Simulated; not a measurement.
# Tm2Li4, r2SCAN +U: a self-consistent calculation at fixed positions

Program: an electronic-structure code (development build), plane waves with its own PAW datasets. The cell is a known structure type with other elements put in, at an estimated volume. It was generated, and needn't be a real material.

## Input

Lengths are in Å, energies in eV and positions fractional. Keys for the starting density, mixing and convergence are left out.

```yaml
crystal:
  lattice:
    - [2.73548791, 2.73548791, 5.47097583]
    - [-2.73548791, 2.73548791, 0.0]
    - [2.73548791, 2.73548791, 0.0]
  atoms:
    - { symbol: Tm, position: [0.0, 0.0, 0.0], spin: 2.0 }
    - { symbol: Tm, position: [0.5, 0.5, 0.0], spin: -2.0 }
    - { symbol: Li, position: [0.25, 0.0, 0.25] }
    - { symbol: Li, position: [0.75, 0.5, 0.25] }
    - { symbol: Li, position: [0.25, 0.5, 0.75] }
    - { symbol: Li, position: [0.75, 0.0, 0.75] }
kpoints:
  mp_grid: { grid: [4, 5, 6], shift: [0.0, 0.5, 0.0] }
magnetization:
  spin_polarized: true
scf:
  occupations: { method: fermi_dirac }
hamiltonian:
  pseudopotentials: { kind: paw }
  xc: r2scan
  hubbard:
    projectors: all-electron-ortho-atomic
    sites: [{ species: Tm, l: f, u_eff: 4.14 }]
basis:
  ecutwfc: 500
```

## Result

- Free energy: -26654.0202 eV per cell, -4442.3367 eV per atom (its zero depends on the PAW datasets)
- Energy extrapolated to zero smearing: -26653.9658 eV per cell
- Valence electrons: 58
- k-points at the start of the run: 62 (the crystal's symmetry wasn't imposed)
- Spin: collinear
- Total spin moment of the cell: about 0.7 μB

Electrons near each atom are the smooth valence density's integral over a sphere (radii in Å: Tm 1.40, Li 1.40). The spheres may overlap, only waves up to 11 Å⁻¹ are summed, and the values aren't ionic charges. The spin moments are the program's own, from other spheres that don't overlap.

| Atom | Electrons | Spin moment, μB |
|---|---|---|
| Tm 1 | 21.41 | 1.11 |
| Tm 2 | 21.41 | -1.01 |
| Li 3 | 3.50 | 0.05 |
| Li 4 | 3.50 | 0.05 |
| Li 5 | 3.50 | 0.05 |
| Li 6 | 3.50 | 0.05 |

Long-wave Fourier components of the smooth valence density, as its integral over the cell times exp(-iG·r), in electrons:

| h k l | d, Å | Re | Im |
|---|---|---|---|
| 0 0 1 | 3.159 | 32.4 | 0.00 |
| 1 1 0 | 3.159 | 32.4 | 0.00 |
| 1 -1 0 | 3.159 | 32.4 | 0.00 |
| 2 0 1 | 3.159 | 32.4 | 0.00 |
| 2 0 0 | 2.736 | 23.1 | 0.00 |
| 1 1 1 | 2.736 | 23.1 | 0.00 |
| 1 -1 1 | 2.736 | 23.1 | 0.00 |
| 2 -1 0 | 2.233 | 0.02 | 0.00 |
| 1 1 -1 | 1.934 | 28.4 | 0.00 |
| 1 -1 -1 | 1.934 | 28.4 | 0.00 |
| 3 1 1 | 1.934 | 28.4 | 0.00 |
| 3 -1 1 | 1.934 | 28.4 | 0.00 |
| 0 2 0 | 1.934 | 28.4 | 0.00 |
| 2 0 2 | 1.934 | 28.4 | 0.00 |

A later search on this cell and these settings reached a lower state, so the state above isn't the ground state. An open f shell has many self-consistent states, and a run often ends in a higher one.
